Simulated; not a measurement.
# Ti2P2, LDA +U: a self-consistent calculation at fixed positions

Program: an electronic-structure code (development build), plane waves with its own PAW datasets. The cell is a known structure type with other elements put in, at an estimated volume. It was generated, and needn't be a real material.

## Input

Lengths are in Å, energies in eV and positions fractional. Keys for the starting density, mixing and convergence are left out.

```yaml
crystal:
  lattice:
    - [5.12035658, 2.56017829, 2.56017829]
    - [2.56017829, 5.12035658, 2.56017829]
    - [2.56017829, 2.56017829, 5.12035658]
  atoms:
    - { symbol: Ti, position: [0.0, 0.0, 0.0], spin: 1.0 }
    - { symbol: Ti, position: [0.5, 0.5, 0.5], spin: 1.0 }
    - { symbol: P, position: [0.25, 0.25, 0.25] }
    - { symbol: P, position: [0.75, 0.75, 0.75] }
kpoints:
  mp_grid: { grid: [6, 6, 6], shift: [0.0, 0.0, 0.0] }
magnetization:
  spin_polarized: true
scf:
  occupations: { method: fermi_dirac }
hamiltonian:
  pseudopotentials: { kind: paw }
  xc: lda
  hubbard:
    projectors: all-electron-ortho-atomic
    sites: [{ species: Ti, l: d, u_eff: 1.54 }]
basis:
  ecutwfc: 420
```

## Result

- Free energy: -6353.7867 eV per cell, -1588.4467 eV per atom (its zero depends on the PAW datasets)
- Energy extrapolated to zero smearing: -6353.7399 eV per cell
- Valence electrons: 34
- k-points at the start of the run: 32
- Spin: collinear, with every site's spin moment under 0.01 μB

Electrons near each atom are the smooth valence density's integral over a sphere (radii in Å: Ti 1.40, P 1.39). The spheres may overlap, only waves up to 11 Å⁻¹ are summed, and the values aren't ionic charges.

| Atom | Electrons |
|---|---|
| Ti 1 | 10.90 |
| Ti 2 | 10.90 |
| P 3 | 4.73 |
| P 4 | 4.73 |

Long-wave Fourier components of the smooth valence density, as the integral over the cell of the density times exp(-iG·r), in electrons:

| h k l | d, Å | Re | Im |
|---|---|---|---|
| 1 0 1 | 2.956 | 10.8 | 0.00 |
| 2 2 2 | 2.956 | 10.8 | 0.00 |
| 0 1 1 | 2.956 | 10.8 | 0.00 |
| 1 1 0 | 2.956 | 10.8 | 0.00 |
| 1 1 2 | 2.560 | 14.9 | 0.00 |
| 2 1 1 | 2.560 | 14.9 | 0.00 |
| 1 2 1 | 2.560 | 14.9 | 0.00 |
| 0 1 -1 | 1.810 | 8.52 | 0.00 |
| 1 0 -1 | 1.810 | 8.52 | 0.00 |
| 1 -1 0 | 1.810 | 8.52 | 0.00 |
| 2 3 3 | 1.810 | 8.53 | 0.00 |
| 3 2 3 | 1.810 | 8.53 | 0.00 |
| 3 3 2 | 1.810 | 8.53 | 0.00 |
| 0 0 2 | 1.544 | 6.75 | 0.00 |

This state isn't known to be the ground state.
